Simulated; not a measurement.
# Cr2Na4F8, r2SCAN +U: a self-consistent calculation at fixed positions

Program: an electronic-structure code (development build), plane waves with its own PAW datasets. The cell is a slab in vacuum. It was generated, and needn't be a real material.

## Input

Lengths are in Å, energies in eV and positions fractional. Keys for the starting density, mixing and convergence are left out.

```yaml
crystal:
  lattice:
    - [9.492036, 0.0, 0.0]
    - [-0.298407, 5.809466, 0.0]
    - [0.0, 0.0, 15.241438]
  atoms:
    - { symbol: Cr, position: [0.975255, 0.947464, 0.165429] }
    - { symbol: Cr, position: [0.507392, 0.456716, 0.165552] }
    - { symbol: Na, position: [0.171398, 0.407828, 0.073927] }
    - { symbol: Na, position: [0.696941, 0.00087, 0.044832] }
    - { symbol: Na, position: [0.827504, 0.559127, 0.063307] }
    - { symbol: Na, position: [0.310167, 0.914924, 0.081985] }
    - { symbol: F, position: [0.433918, 0.263912, 0.081683] }
    - { symbol: F, position: [0.921444, 0.209445, 0.042608] }
    - { symbol: F, position: [0.526924, 0.721851, 0.062187] }
    - { symbol: F, position: [0.012197, 0.761717, 0.086764] }
    - { symbol: F, position: [0.195523, 0.096321, 0.177429] }
    - { symbol: F, position: [0.6974, 0.34222, 0.189062] }
    - { symbol: F, position: [0.77397, 0.832107, 0.169899] }
    - { symbol: F, position: [0.301671, 0.587834, 0.177868] }
kpoints:
  mp_grid: { grid: [2, 3, 1], shift: [0.5, 0.5, 0.0] }
magnetization:
  spin_polarized: false
scf:
  occupations: { method: fermi_dirac, width: 0.144 }
  lower_state_search: "off"
hamiltonian:
  pseudopotentials: { kind: paw }
  xc: r2scan
  hubbard: { projectors: atomic, sites: [{ species: Cr, l: d, u_eff: 1.75 }] }
basis:
  ecutwfc: 500
```

## Result

- Free energy: -19198.7174 eV per cell, -1371.3370 eV per atom (its zero depends on the PAW datasets)
- Energy extrapolated to zero smearing: -19198.6743 eV per cell
- Valence electrons: 120
- k-points at the start of the run: 3
- Spin: not polarised

Electrons near each atom are the smooth valence density's integral over a sphere (radii in Å: Cr 1.40, Na 1.40, F 0.96). The spheres may overlap, only waves up to 11 Å⁻¹ are summed, and the values aren't ionic charges.

| Atom | Electrons |
|---|---|
| Cr 1 | 13.83 |
| Cr 2 | 13.35 |
| Na 3 | 8.21 |
| Na 4 | 8.26 |
| Na 5 | 8.36 |
| Na 6 | 8.34 |
| F 7 | 6.77 |
| F 8 | 6.69 |
| F 9 | 6.71 |
| F 10 | 6.87 |
| F 11 | 6.70 |
| F 12 | 6.70 |
| F 13 | 6.72 |
| F 14 | 6.71 |

Eigenvalues of the Hubbard occupation matrices (for one spin):

- Cr 1 3d: 0.11 0.15 0.27 0.97 0.99
- Cr 2 3d: 0.12 0.15 0.24 0.97 0.98

Long-wave Fourier components of the smooth valence density, as its integral over the cell times exp(-iG·r), in electrons:

| h k l | d, Å | Re | Im |
|---|---|---|---|
| 0 0 1 | 15.241 | 83.1 | -74.7 |
| 1 0 0 | 9.479 | 0.57 | 4.20 |
| 1 0 1 | 8.050 | 1.46 | 4.53 |
| 1 0 -1 | 8.050 | 1.26 | 2.98 |
| 0 0 2 | 7.621 | 9.81 | -88.5 |
| 1 0 2 | 5.939 | 1.35 | 3.74 |
| 1 0 -2 | 5.939 | 3.61 | 3.87 |
| 0 1 0 | 5.809 | 0.39 | 3.15 |
| 0 1 1 | 5.428 | 3.66 | 3.95 |
| 0 1 -1 | 5.428 | -1.00 | 1.62 |
| 0 0 3 | 5.080 | -32.6 | -47.4 |
| 1 -1 0 | 5.071 | 23.5 | -2.96 |
| 1 1 0 | 4.844 | 15.6 | 7.66 |
| 1 -1 1 | 4.811 | 2.55 | -20.8 |

This state isn't known to be the ground state.
